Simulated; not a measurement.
# NiO2Cu2, r2SCANh: a self-consistent calculation at fixed positions

Program: an electronic-structure code (development build), plane waves with its own PAW datasets. The cell is a known structure type with other elements put in, then strained and with its atoms displaced. It was generated, and needn't be a real material.

## Input

Lengths are in Å, energies in eV and positions fractional. Keys for the starting density, mixing and convergence are left out.

```yaml
crystal:
  lattice:
    - [-0.010958, 2.759171, 0.04014]
    - [4.038978, -0.016594, -0.078114]
    - [2.098874, 1.30525, -4.507703]
  atoms:
    - { symbol: Ni, position: [0.99163, 0.982958, 0.012753], spin: 2.0 }
    - { symbol: O, position: [0.307783, 0.881606, 0.270639] }
    - { symbol: O, position: [0.634471, 0.118399, 0.761061] }
    - { symbol: Cu, position: [0.361373, 0.345194, 0.278104], spin: 1.0 }
    - { symbol: Cu, position: [0.574039, 0.650249, 0.732501], spin: 1.0 }
kpoints:
  mp_grid: { grid: [4, 3, 2], shift: [0, 0, 0] }
magnetization:
  spin_polarized: true
scf:
  occupations: { method: fermi_dirac }
hamiltonian:
  pseudopotentials: { kind: paw }
  xc: r2scanh
basis:
  ecutwfc: 500
```

## Result

The hybrid ran on the mesh above. Its free energy and density were then corrected to a 7×5×4 mesh, by adding the change that an r2SCAN run showed between the two meshes.

- Free energy: -20238.7186 eV per cell, -4047.7437 eV per atom (its zero depends on the PAW datasets)
- Valence electrons: 68
- k-points at the start of the run: 14
- Spin: collinear, with every site's spin moment under 0.01 μB

Electrons near each atom are the smooth valence density's integral over a sphere (radii in Å: Ni 1.38, O 0.95, Cu 1.40). The spheres may overlap, only waves up to 11 Å⁻¹ are summed, and the values aren't ionic charges.

| Atom | Electrons |
|---|---|
| Ni 1 | 19.51 |
| O 2 | 5.86 |
| O 3 | 5.84 |
| Cu 4 | 18.71 |
| Cu 5 | 18.62 |

Long-wave Fourier components of the smooth valence density, as its integral over the cell times exp(-iG·r), in electrons:

| h k l | d, Å | Re | Im |
|---|---|---|---|
| 0 0 1 | 4.485 | 10.5 | -1.05 |
| 0 1 1 | 3.735 | -1.92 | 0.20 |
| 0 1 0 | 3.630 | 3.61 | 1.31 |
| 1 0 0 | 2.658 | -12.5 | -4.44 |
| 1 0 1 | 2.615 | -7.60 | -3.23 |
| 0 1 2 | 2.448 | 26.8 | -0.54 |
| 0 1 -1 | 2.360 | 29.4 | 2.79 |
| 1 -1 0 | 2.285 | 28.6 | 2.65 |
| 1 1 1 | 2.270 | 29.2 | 4.94 |
| 0 0 2 | 2.242 | -19.3 | 1.13 |
| 1 -1 -1 | 2.075 | 16.2 | 1.59 |
| 1 0 -1 | 2.057 | 32.5 | 6.92 |
| 1 1 0 | 2.027 | 10.5 | 1.65 |
| 1 1 2 | 2.023 | 4.59 | -0.76 |

This state isn't known to be the ground state.
